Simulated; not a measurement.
# Mn2Cs2C6N6, r2SCAN: a self-consistent calculation at fixed positions

Program: an electronic-structure code (development build), plane waves with its own PAW datasets. The cell is strained, with displaced atoms. It was generated, and needn't be a real material.

## Input

Lengths are in Å, energies in eV and positions fractional. Keys for the starting density, mixing and convergence are left out.

```yaml
crystal:
  lattice:
    - [-0.046811, 5.258051, 5.396232]
    - [5.315649, -0.095627, 5.445048]
    - [5.224208, 5.215426, -0.004186]
  atoms:
    - { symbol: Mn, position: [0.0007, 0.99761, 0.999771] }
    - { symbol: Mn, position: [0.50191, 0.500893, 0.504329] }
    - { symbol: Cs, position: [0.256634, 0.252288, 0.248403] }
    - { symbol: Cs, position: [0.746026, 0.751425, 0.750147] }
    - { symbol: C, position: [0.685904, 0.314114, 0.319595] }
    - { symbol: C, position: [0.317655, 0.681925, 0.313713] }
    - { symbol: C, position: [0.318656, 0.681327, 0.686476] }
    - { symbol: C, position: [0.685925, 0.317075, 0.676796] }
    - { symbol: C, position: [0.314638, 0.317496, 0.68413] }
    - { symbol: C, position: [0.681299, 0.681971, 0.318331] }
    - { symbol: "N", position: [0.793265, 0.207653, 0.205412] }
    - { symbol: "N", position: [0.203746, 0.792669, 0.212437] }
    - { symbol: "N", position: [0.209034, 0.793572, 0.792005] }
    - { symbol: "N", position: [0.78789, 0.213866, 0.795124] }
    - { symbol: "N", position: [0.202425, 0.201651, 0.798682] }
    - { symbol: "N", position: [0.792833, 0.793672, 0.21014] }
kpoints:
  mp_grid: { grid: [3, 3, 3], shift: [0.0, 0.0, 0.0] }
magnetization:
  spin_polarized: false
scf:
  occupations: { method: fermi_dirac, width: 0.0265 }
  lower_state_search: "off"
hamiltonian:
  pseudopotentials: { kind: paw }
  xc: r2scan
basis:
  ecutwfc: 500
```

## Result

- Free energy: -22999.1921 eV per cell, -1437.4495 eV per atom (its zero depends on the PAW datasets)
- Energy extrapolated to zero smearing: -22999.1610 eV per cell
- Valence electrons: 102
- k-points at the start of the run: 14
- Spin: not polarised

Electrons near each atom are the smooth valence density's integral over a sphere (radii in Å: Mn 1.40, Cs 1.40, C 1.06, N 1.02). The spheres may overlap, only waves up to 11 Å⁻¹ are summed, and the values aren't ionic charges.

| Atom | Electrons |
|---|---|
| Mn 1 | 14.15 |
| Mn 2 | 15.94 |
| Cs 3 | 6.66 |
| Cs 4 | 6.66 |
| C 5 | 4.62 |
| C 6 | 4.73 |
| C 7 | 4.70 |
| C 8 | 4.68 |
| C 9 | 4.33 |
| C 10 | 4.45 |
| N 11 | 5.33 |
| N 12 | 5.40 |
| N 13 | 5.37 |
| N 14 | 5.34 |
| N 15 | 5.17 |
| N 16 | 5.23 |

Long-wave Fourier components of the smooth valence density, as its integral over the cell times exp(-iG·r), in electrons:

| h k l | d, Å | Re | Im |
|---|---|---|---|
| 0 1 0 | 6.249 | -1.45 | 0.21 |
| 1 0 0 | 6.174 | -1.67 | 0.24 |
| 0 0 1 | 6.106 | -1.30 | 0.28 |
| 1 1 1 | 6.099 | -0.55 | 0.71 |
| 1 1 0 | 5.422 | 33.6 | -0.24 |
| 0 1 1 | 5.292 | 33.2 | -0.49 |
| 1 0 1 | 5.283 | 33.2 | -0.90 |
| 1 2 1 | 3.803 | 24.9 | -0.77 |
| 0 1 -1 | 3.803 | 24.8 | 0.11 |
| 1 -1 0 | 3.788 | 24.4 | -0.35 |
| 1 0 -1 | 3.772 | 24.6 | -0.10 |
| 2 1 1 | 3.766 | 24.6 | -1.32 |
| 1 1 2 | 3.691 | 24.1 | -0.78 |
| 1 2 0 | 3.279 | -1.23 | 0.30 |

This state isn't known to be the ground state.
